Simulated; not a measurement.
# Cs2Pb2F6, r2SCAN: a self-consistent calculation at fixed positions

Program: an electronic-structure code (development build), plane waves with its own PAW datasets. The cell is disordered. It was generated, and needn't be a real material.

## Input

Lengths are in Å, energies in eV and positions fractional. Keys for the starting density, mixing and convergence are left out.

```yaml
crystal:
  lattice:
    - [6.00386, 0.970077, -1.057735]
    - [0.179773, 6.470461, -0.169277]
    - [0.788636, 1.168253, 5.826037]
  atoms:
    - { symbol: Cs, position: [0.068339, 0.11407, 0.053623] }
    - { symbol: Cs, position: [0.127672, 0.542866, 0.482743] }
    - { symbol: Pb, position: [0.708709, 0.888145, 0.737405] }
    - { symbol: Pb, position: [0.585479, 0.744454, 0.2115] }
    - { symbol: F, position: [0.37624, 0.895403, 0.526777] }
    - { symbol: F, position: [0.737178, 0.327103, 0.668206] }
    - { symbol: F, position: [0.361973, 0.56525, 0.009516] }
    - { symbol: F, position: [0.569139, 0.589041, 0.661922] }
    - { symbol: F, position: [0.06915, 0.67427, 0.942888] }
    - { symbol: F, position: [0.927545, 0.129235, 0.547735] }
kpoints:
  mp_grid: { grid: [3, 3, 3], shift: [0.0, 0.0, 0.0] }
magnetization:
  spin_polarized: false
scf:
  occupations: { method: fermi_dirac }
  lower_state_search: "off"
hamiltonian:
  pseudopotentials: { kind: paw }
  xc: r2scan
basis:
  ecutwfc: 500
```

## Result

- Free energy: -40069.3904 eV per cell, -4006.9390 eV per atom (its zero depends on the PAW datasets)
- Energy extrapolated to zero smearing: -40069.2907 eV per cell
- Valence electrons: 88
- k-points at the start of the run: 14
- Spin: not polarised

Electrons near each atom are the smooth valence density's integral over a sphere (radii in Å: Cs 1.40, Pb 1.40, F 0.96). The spheres may overlap, only waves up to 11 Å⁻¹ are summed, and the values aren't ionic charges.

| Atom | Electrons |
|---|---|
| Cs 1 | 6.68 |
| Cs 2 | 6.69 |
| Pb 3 | 11.86 |
| Pb 4 | 11.83 |
| F 5 | 6.68 |
| F 6 | 6.61 |
| F 7 | 6.64 |
| F 8 | 6.65 |
| F 9 | 6.67 |
| F 10 | 6.66 |

Long-wave Fourier components of the smooth valence density, as the integral over the cell of the density times exp(-iG·r), in electrons:

| h k l | d, Å | Re | Im |
|---|---|---|---|
| 0 1 0 | 6.258 | -1.07 | 22.1 |
| 1 0 0 | 6.057 | -5.93 | 9.35 |
| 0 0 1 | 5.899 | -5.31 | 14.1 |
| 1 1 0 | 4.844 | 6.24 | -10.6 |
| 0 1 1 | 4.732 | -2.04 | 8.38 |
| 1 0 -1 | 4.317 | 15.3 | -9.59 |
| 1 0 1 | 4.140 | -10.2 | -6.23 |
| 1 -1 0 | 3.985 | 3.12 | 24.7 |
| 0 1 -1 | 3.956 | -9.02 | 5.58 |
| 1 1 1 | 3.950 | -8.54 | 15.7 |
| 1 1 -1 | 3.566 | 6.36 | 5.48 |
| 1 -1 -1 | 3.542 | 6.53 | 2.32 |
| 0 2 0 | 3.129 | -2.17 | -6.96 |
| 1 -1 1 | 3.106 | 9.00 | -3.93 |

This state isn't known to be the ground state.
